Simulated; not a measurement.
# Ag2F8Au2, RPBE: a self-consistent calculation at fixed positions

Program: an electronic-structure code (development build), plane waves with its own PAW datasets. The cell is strained, with displaced atoms. It was generated, and needn't be a real material.

## Input

Lengths are in Å, energies in eV and positions fractional. Keys for the starting density, mixing and convergence are left out.

```yaml
crystal:
  lattice:
    - [0.017716, 5.882913, -0.112145]
    - [5.823945, 0.017716, -0.148791]
    - [3.05979, 3.055049, -5.737084]
  atoms:
    - { symbol: Ag, position: [0.270107, 0.259816, 0.487904] }
    - { symbol: Ag, position: [0.753606, 0.760803, 0.491842] }
    - { symbol: F, position: [0.545748, 0.054807, 0.233717] }
    - { symbol: F, position: [0.046409, 0.212372, 0.225368] }
    - { symbol: F, position: [0.206499, 0.721733, 0.242292] }
    - { symbol: F, position: [0.724708, 0.549118, 0.238771] }
    - { symbol: F, position: [0.947056, 0.779068, 0.764161] }
    - { symbol: F, position: [0.453971, 0.955513, 0.75034] }
    - { symbol: F, position: [0.290931, 0.447717, 0.764263] }
    - { symbol: F, position: [0.784083, 0.292084, 0.763189] }
    - { symbol: Au, position: [0.503602, 0.990826, 0.999693] }
    - { symbol: Au, position: [0.986517, 0.480977, 0.016894] }
kpoints:
  mp_grid: { grid: [4, 4, 3], shift: [0.5, 0.5, 0.0] }
magnetization:
  spin_polarized: false
scf:
  occupations: { method: fermi_dirac }
  lower_state_search: "off"
hamiltonian:
  pseudopotentials: { kind: paw }
  xc: rpbe
basis:
  ecutwfc: 420
```

## Result

- Free energy: -47998.4269 eV per cell, -3999.8689 eV per atom (its zero depends on the PAW datasets)
- Energy extrapolated to zero smearing: -47998.4266 eV per cell
- Valence electrons: 132
- k-points at the start of the run: 24
- Spin: not polarised

Electrons near each atom are the smooth valence density's integral over a sphere (radii in Å: Ag 1.40, F 0.96, Au 1.40). The spheres may overlap, only waves up to 11 Å⁻¹ are summed, and the values aren't ionic charges.

| Atom | Electrons |
|---|---|
| Ag 1 | 17.69 |
| Ag 2 | 17.70 |
| F 3 | 6.67 |
| F 4 | 6.81 |
| F 5 | 6.75 |
| F 6 | 6.74 |
| F 7 | 6.68 |
| F 8 | 6.65 |
| F 9 | 6.67 |
| F 10 | 6.72 |
| Au 11 | 18.27 |
| Au 12 | 18.56 |

Long-wave Fourier components of the smooth valence density, as the integral over the cell of the density times exp(-iG·r), in electrons:

| h k l | d, Å | Re | Im |
|---|---|---|---|
| 0 0 1 | 5.598 | 3.13 | -3.60 |
| 1 0 1 | 5.288 | 1.94 | -0.86 |
| 0 1 1 | 5.272 | -0.63 | -0.84 |
| 1 0 0 | 5.127 | -1.38 | 2.25 |
| 0 1 0 | 5.060 | 0.07 | -1.25 |
| 1 1 1 | 4.145 | -10.4 | -4.65 |
| 1 -1 0 | 4.126 | -10.7 | -0.39 |
| 1 1 2 | 3.435 | -54.7 | 0.90 |
| 1 -1 -1 | 3.336 | -51.6 | 1.90 |
| 1 -1 1 | 3.307 | -52.4 | 2.06 |
| 1 1 0 | 3.237 | -52.2 | 0.99 |
| 0 1 2 | 3.216 | -0.15 | 0.31 |
| 1 0 2 | 3.206 | -1.07 | -1.46 |
| 1 0 -1 | 3.099 | 2.29 | 3.39 |

This state isn't known to be the ground state.
